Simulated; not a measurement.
# Mn4F8, PBE: a self-consistent calculation at fixed positions

Program: an electronic-structure code (development build), plane waves with its own PAW datasets. The cell is disordered. It was generated, and needn't be a real material.

## Input

Lengths are in Å, energies in eV and positions fractional. Keys for the starting density, mixing and convergence are left out.

```yaml
crystal:
  lattice:
    - [4.601445, 1.385981, -0.504347]
    - [-0.003996, 4.92932, 0.26837]
    - [-0.530079, -0.177547, 5.791371]
  atoms:
    - { symbol: Mn, position: [0.565097, 0.871897, 0.694154] }
    - { symbol: Mn, position: [0.41536, 0.394292, 0.405246] }
    - { symbol: Mn, position: [0.864617, 0.225865, 0.14403] }
    - { symbol: Mn, position: [0.454682, 0.890192, 0.160552] }
    - { symbol: F, position: [0.107794, 0.171929, 0.532004] }
    - { symbol: F, position: [0.222265, 0.459688, 0.736672] }
    - { symbol: F, position: [0.128588, 0.837221, 0.451508] }
    - { symbol: F, position: [0.139179, 0.169579, 0.840657] }
    - { symbol: F, position: [0.927192, 0.629638, 0.309453] }
    - { symbol: F, position: [0.134979, 0.486747, 0.00938] }
    - { symbol: F, position: [0.765365, 0.242767, 0.743099] }
    - { symbol: F, position: [0.868809, 0.479473, 0.58106] }
kpoints:
  mp_grid: { grid: [4, 4, 3], shift: [0.0, 0.0, 0.0] }
magnetization:
  spin_polarized: false
scf:
  occupations: { method: fermi_dirac }
  lower_state_search: "off"
hamiltonian:
  pseudopotentials: { kind: paw }
  xc: pbe
basis:
  ecutwfc: 420
```

## Result

- Free energy: -22027.1342 eV per cell, -1835.5945 eV per atom (its zero depends on the PAW datasets)
- Energy extrapolated to zero smearing: -22026.7120 eV per cell
- Valence electrons: 116
- k-points at the start of the run: 26
- Spin: not polarised

Electrons near each atom are the smooth valence density's integral over a sphere (radii in Å: Mn 1.40, F 0.96). The spheres may overlap, only waves up to 11 Å⁻¹ are summed, and the values aren't ionic charges.

| Atom | Electrons |
|---|---|
| Mn 1 | 13.83 |
| Mn 2 | 14.02 |
| Mn 3 | 13.89 |
| Mn 4 | 13.92 |
| F 5 | 6.74 |
| F 6 | 6.68 |
| F 7 | 6.67 |
| F 8 | 6.73 |
| F 9 | 6.68 |
| F 10 | 6.64 |
| F 11 | 6.69 |
| F 12 | 6.72 |

Long-wave Fourier components of the smooth valence density, as its integral over the cell times exp(-iG·r), in electrons:

| h k l | d, Å | Re | Im |
|---|---|---|---|
| 0 0 1 | 5.681 | -11.6 | -2.13 |
| 0 1 0 | 4.722 | -2.91 | -13.4 |
| 1 0 0 | 4.531 | 2.83 | -6.02 |
| 1 0 -1 | 3.983 | 3.01 | 2.91 |
| 1 1 0 | 3.881 | -10.6 | -13.1 |
| 0 1 1 | 3.792 | 11.6 | -2.08 |
| 0 1 -1 | 3.489 | 3.38 | -5.03 |
| 1 1 -1 | 3.390 | -4.90 | 3.21 |
| 1 0 1 | 3.221 | 2.36 | 3.17 |
| 1 1 1 | 3.046 | 0.51 | -16.5 |
| 1 -1 0 | 2.878 | -14.2 | 19.3 |
| 0 0 2 | 2.841 | -9.99 | -13.0 |
| 1 -1 -1 | 2.787 | -3.60 | 11.8 |
| 1 0 -2 | 2.679 | -4.96 | -16.1 |

This state isn't known to be the ground state.
